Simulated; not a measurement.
# Pt3Er3In3, PBE: a self-consistent calculation at fixed positions

Program: an electronic-structure code (development build), plane waves with its own PAW datasets. The cell matches entry 1524356 of the Crystallography Open Database, at 1.021 times its volume per atom.

## Input

Lengths are in Å, energies in eV and positions fractional. Keys for the starting density, mixing and convergence are left out.

```yaml
crystal:
  lattice:
    - [7.621452, 0.0, 0.0]
    - [-3.810726, 6.600375, 0.0]
    - [0.0, 0.0, 3.816264]
  atoms:
    - { symbol: Pt, position: [0.3333, 0.6667, 0.0] }
    - { symbol: Pt, position: [0.6667, 0.3333, 0.0] }
    - { symbol: Er, position: [0.585, 0.0, 0.5] }
    - { symbol: Er, position: [0.415, 0.415, 0.5] }
    - { symbol: Er, position: [0.0, 0.585, 0.5] }
    - { symbol: Pt, position: [0.0, 0.0, 0.5] }
    - { symbol: In, position: [0.245, 0.0, 0.0] }
    - { symbol: In, position: [0.755, 0.755, 0.0] }
    - { symbol: In, position: [0.0, 0.245, 0.0] }
kpoints:
  mp_grid: { grid: [3, 3, 5], shift: [0.0, 0.0, 0.5] }
magnetization:
  spin_polarized: false
scf:
  occupations: { method: fermi_dirac }
  lower_state_search: "off"
hamiltonian:
  pseudopotentials: { kind: paw }
  xc: pbe
basis:
  ecutwfc: 420
```

## Result

- Free energy: -90628.9135 eV per cell, -10069.8793 eV per atom (its zero depends on the PAW datasets)
- Energy extrapolated to zero smearing: -90628.0663 eV per cell
- Valence electrons: 159
- k-points at the start of the run: 12
- Spin: not polarised

Electrons near each atom are the smooth valence density's integral over a sphere (radii in Å: Pt 1.40, Er 1.40, In 1.40). The spheres may overlap, only waves up to 11 Å⁻¹ are summed, and the values aren't ionic charges.

| Atom | Electrons |
|---|---|
| Pt 1 | 17.01 |
| Pt 2 | 17.01 |
| Er 3 | 20.03 |
| Er 4 | 20.03 |
| Er 5 | 20.03 |
| Pt 6 | 17.22 |
| In 7 | 11.64 |
| In 8 | 11.64 |
| In 9 | 11.64 |

Long-wave Fourier components of the smooth valence density, as its integral over the cell times exp(-iG·r), in electrons:

| h k l | d, Å | Re | Im |
|---|---|---|---|
| 1 0 0 | 6.600 | -2.20 | 0.00 |
| 0 1 0 | 6.600 | -2.20 | 0.00 |
| 1 -1 0 | 6.600 | -2.22 | 0.00 |
| 0 0 1 | 3.816 | -9.51 | 0.00 |
| 1 1 0 | 3.811 | 10.2 | 13.9 |
| 1 -2 0 | 3.811 | 10.2 | 13.9 |
| 2 -1 0 | 3.811 | 10.2 | -13.9 |
| 0 1 1 | 3.304 | -3.91 | 0.00 |
| 0 1 -1 | 3.304 | -3.91 | 0.00 |
| 1 0 1 | 3.304 | -3.91 | 0.00 |
| 1 0 -1 | 3.304 | -3.91 | 0.00 |
| 1 -1 1 | 3.304 | -3.92 | 0.00 |
| 1 -1 -1 | 3.304 | -3.92 | 0.00 |
| 2 0 0 | 3.300 | 22.1 | 0.00 |

This state isn't known to be the ground state.
